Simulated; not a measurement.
# Ni2Mn2, a composed functional: a self-consistent calculation at fixed positions

Program: an electronic-structure code (development build), plane waves with its own PAW datasets. The cell is a known structure type with other elements put in, at an estimated volume. It was generated, and needn't be a real material.

## Input

Lengths are in Å, energies in eV and positions fractional. Keys for the starting density, mixing and convergence are left out.

```yaml
crystal:
  lattice:
    - [4.18533, 0.0, 0.0]
    - [0.0, 2.600594, 0.0]
    - [0.0, 0.0, 4.539699]
  atoms:
    - { symbol: Ni, position: [0.25, 0.5, 0.667], spin: 2.0 }
    - { symbol: Ni, position: [0.75, 0.5, 0.333], spin: -2.0 }
    - { symbol: Mn, position: [0.25, 0.0, 0.167], spin: 4.5 }
    - { symbol: Mn, position: [0.75, 0.0, 0.833], spin: -4.5 }
kpoints:
  mp_grid: { grid: [3, 4, 2], shift: [0, 0, 0] }
magnetization:
  spin_polarized: true
scf:
  occupations: { method: fermi_dirac }
hamiltonian:
  pseudopotentials: { kind: paw }
  xc: { exchange: pbe, correlation: pbe, exx: { coeff: 0.062 } }
basis:
  ecutwfc: 420
```

## Result

The hybrid ran on the mesh above. Its free energy and density were then corrected to a 4×7×4 mesh, by adding the change that a PBE run showed between the two meshes.

- Free energy: -19475.5482 eV per cell, -4868.8870 eV per atom (its zero depends on the PAW datasets)
- Valence electrons: 66
- k-points at the start of the run: 12
- Spin: collinear
- Total spin moment of the cell: about 0.0 μB

Electrons near each atom are the smooth valence density's integral over a sphere (radii in Å: Ni 1.38, Mn 1.40). The spheres may overlap, only waves up to 11 Å⁻¹ are summed, and the values aren't ionic charges. The spin moments are the program's own, from other spheres that don't overlap.

| Atom | Electrons | Spin moment, μB |
|---|---|---|
| Ni 1 | 17.89 | 0.02 |
| Ni 2 | 17.89 | -0.02 |
| Mn 3 | 14.58 | 3.51 |
| Mn 4 | 14.58 | -3.51 |

Long-wave Fourier components of the smooth valence density, as the integral over the cell of the density times exp(-iG·r), in electrons:

| h k l | d, Å | Re | Im |
|---|---|---|---|
| 0 0 1 | 4.540 | -3.24 | 0.00 |
| 1 0 1 | 3.077 | 5.70 | 0.00 |
| 1 0 -1 | 3.077 | -5.70 | 0.00 |
| 0 1 0 | 2.601 | -6.45 | 0.00 |
| 0 0 2 | 2.270 | -20.1 | 0.00 |
| 0 1 1 | 2.257 | 19.8 | 0.00 |
| 0 1 -1 | 2.257 | 19.8 | 0.00 |
| 2 0 0 | 2.093 | -37.3 | 0.00 |
| 1 0 2 | 1.995 | -30.9 | 0.00 |
| 1 0 -2 | 1.995 | 30.9 | 0.00 |
| 1 1 1 | 1.986 | -30.9 | 0.00 |
| 1 1 -1 | 1.986 | 30.9 | 0.00 |
| 1 -1 1 | 1.986 | -30.9 | 0.00 |
| 1 -1 -1 | 1.986 | 30.9 | 0.00 |

This state isn't known to be the ground state. The atoms' spin moments are those before the correction to the finer mesh.
